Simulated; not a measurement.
# Se4Al2Rb, a composed functional: a self-consistent calculation at fixed positions

Program: an electronic-structure code (development build), plane waves with its own PAW datasets. The cell is a known structure type with other elements put in, at an estimated volume. It was generated, and needn't be a real material.

## Input

Lengths are in Å, energies in eV and positions fractional. Keys for the starting density, mixing and convergence are left out.

```yaml
crystal:
  lattice:
    - [0.0, 5.981278, 0.0]
    - [5.981278, 0.0, 0.0]
    - [2.990639, 2.990639, -5.557687]
  atoms:
    - { symbol: Se, position: [0.405, 0.405, 0.73] }
    - { symbol: Se, position: [0.595, 0.135, 0.27] }
    - { symbol: Se, position: [0.865, 0.865, 0.73] }
    - { symbol: Se, position: [0.135, 0.595, 0.27] }
    - { symbol: Al, position: [0.75, 0.25, 0.5] }
    - { symbol: Al, position: [0.5, 0.5, 0.0] }
    - { symbol: Rb, position: [0.0, 0.0, 0.0] }
kpoints:
  mp_grid: { grid: [2, 2, 2], shift: [0, 0, 0] }
magnetization:
  spin_polarized: false
scf:
  occupations: { method: fermi_dirac, width: 0.0507 }
hamiltonian:
  pseudopotentials: { kind: paw }
  xc: { exchange: pbe, correlation: pbe, exx: { coeff: 0.331 } }
basis:
  ecutwfc: 420
```

## Result

The hybrid ran on the mesh above. Its free energy and density were then corrected to a 4×4×3 mesh, by adding the change that a PBE run showed between the two meshes.

- Free energy: -26233.7227 eV per cell, -3747.6747 eV per atom (its zero depends on the PAW datasets)
- Valence electrons: 79
- k-points at the start of the run: 4
- Spin: not polarised

Electrons near each atom are the smooth valence density's integral over a sphere (radii in Å: Se 1.40, Al 1.40, Rb 1.40). The spheres may overlap, only waves up to 11 Å⁻¹ are summed, and the values aren't ionic charges.

| Atom | Electrons |
|---|---|
| Se 1 | 15.07 |
| Se 2 | 15.07 |
| Se 3 | 15.07 |
| Se 4 | 15.07 |
| Al 5 | 2.04 |
| Al 6 | 2.08 |
| Rb 7 | 7.70 |

Long-wave Fourier components of the smooth valence density, as its integral over the cell times exp(-iG·r), in electrons:

| h k l | d, Å | Re | Im |
|---|---|---|---|
| 0 0 1 | 5.558 | -0.25 | 0.00 |
| 0 1 0 | 5.267 | 0.44 | -1.58 |
| 0 1 1 | 5.267 | 0.44 | 1.58 |
| 1 0 0 | 5.267 | 0.44 | 1.58 |
| 1 0 1 | 5.267 | 0.44 | -1.58 |
| 1 1 1 | 4.229 | 6.66 | 0.00 |
| 1 -1 0 | 4.229 | 6.66 | 0.00 |
| 1 1 0 | 3.366 | 5.98 | 45.8 |
| 1 1 2 | 3.366 | 5.98 | -45.8 |
| 1 -1 1 | 3.366 | 5.98 | 45.8 |
| 1 -1 -1 | 3.366 | 5.98 | -45.8 |
| 0 1 2 | 3.150 | 8.65 | -0.39 |
| 0 1 -1 | 3.150 | 8.65 | 0.39 |
| 1 0 2 | 3.150 | 8.65 | 0.39 |

This state isn't known to be the ground state.
